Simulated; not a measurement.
# Bi2Mg2PrI, PBE +U: a self-consistent calculation at fixed positions

Program: an electronic-structure code (development build), plane waves with its own PAW datasets. The cell is a crystal's, with a point defect. It was generated, and needn't be a real material.

## Input

Lengths are in Å, energies in eV and positions fractional. Keys for the starting density, mixing and convergence are left out.

```yaml
crystal:
  lattice:
    - [2.687076, 4.602695, -0.044636]
    - [-2.587691, 4.545315, -0.030682]
    - [-0.023602, -0.073548, 8.938481]
  atoms:
    - { symbol: Bi, position: [0.355227, 0.313451, 0.270498] }
    - { symbol: Bi, position: [0.672816, 0.683697, 0.738373] }
    - { symbol: Mg, position: [0.325589, 0.346129, 0.619378] }
    - { symbol: Mg, position: [0.674054, 0.673119, 0.365594] }
    - { symbol: Pr, position: [0.996681, 0.999974, 0.001319] }
    - { symbol: I, position: [0.912535, 0.06427, 0.509779] }
kpoints:
  mp_grid: { grid: [4, 4, 2], shift: [0.5, 0.5, 0.5] }
magnetization:
  spin_polarized: false
scf:
  occupations: { method: fermi_dirac }
hamiltonian:
  pseudopotentials: { kind: paw }
  xc: pbe
  hubbard:
    projectors: all-electron-ortho-atomic
    sites: [{ species: I, l: p, u_eff: 3.43 }]
basis:
  ecutwfc: 420
```

## Result

- Free energy: -43087.4535 eV per cell, -7181.2423 eV per atom (its zero depends on the PAW datasets)
- Energy extrapolated to zero smearing: -43087.1431 eV per cell
- Valence electrons: 80
- k-points at the start of the run: 16
- Spin: not polarised

Electrons near each atom are the smooth valence density's integral over a sphere (radii in Å: Bi 1.40, Mg 1.40, Pr 1.40, I 1.40). The spheres may overlap, only waves up to 11 Å⁻¹ are summed, and the values aren't ionic charges.

| Atom | Electrons |
|---|---|
| Bi 1 | 12.88 |
| Bi 2 | 12.86 |
| Mg 3 | 8.71 |
| Mg 4 | 8.69 |
| Pr 5 | 10.23 |
| I 6 | 15.23 |

Eigenvalues of the Hubbard occupation matrices (for one spin):

- I 6 5p: 0.92 0.93 0.93

Long-wave Fourier components of the smooth valence density, as its integral over the cell times exp(-iG·r), in electrons:

| h k l | d, Å | Re | Im |
|---|---|---|---|
| 0 0 1 | 8.938 | -20.3 | 0.35 |
| 1 0 0 | 4.612 | 0.30 | 8.24 |
| 1 1 0 | 4.573 | 0.68 | 3.62 |
| 0 1 0 | 4.526 | 3.39 | -4.80 |
| 0 0 2 | 4.469 | -0.50 | -0.57 |
| 1 0 -1 | 4.120 | 11.0 | -7.85 |
| 1 1 -1 | 4.098 | -5.27 | -3.20 |
| 1 0 1 | 4.078 | -4.42 | -3.20 |
| 0 1 -1 | 4.044 | 11.6 | 5.40 |
| 1 1 1 | 4.044 | 9.38 | -2.83 |
| 0 1 1 | 4.032 | -6.22 | 5.71 |
| 1 0 -2 | 3.230 | 33.8 | 5.55 |
| 1 1 -2 | 3.223 | 16.7 | 4.67 |
| 1 0 2 | 3.189 | 14.9 | 1.55 |

This state isn't known to be the ground state.
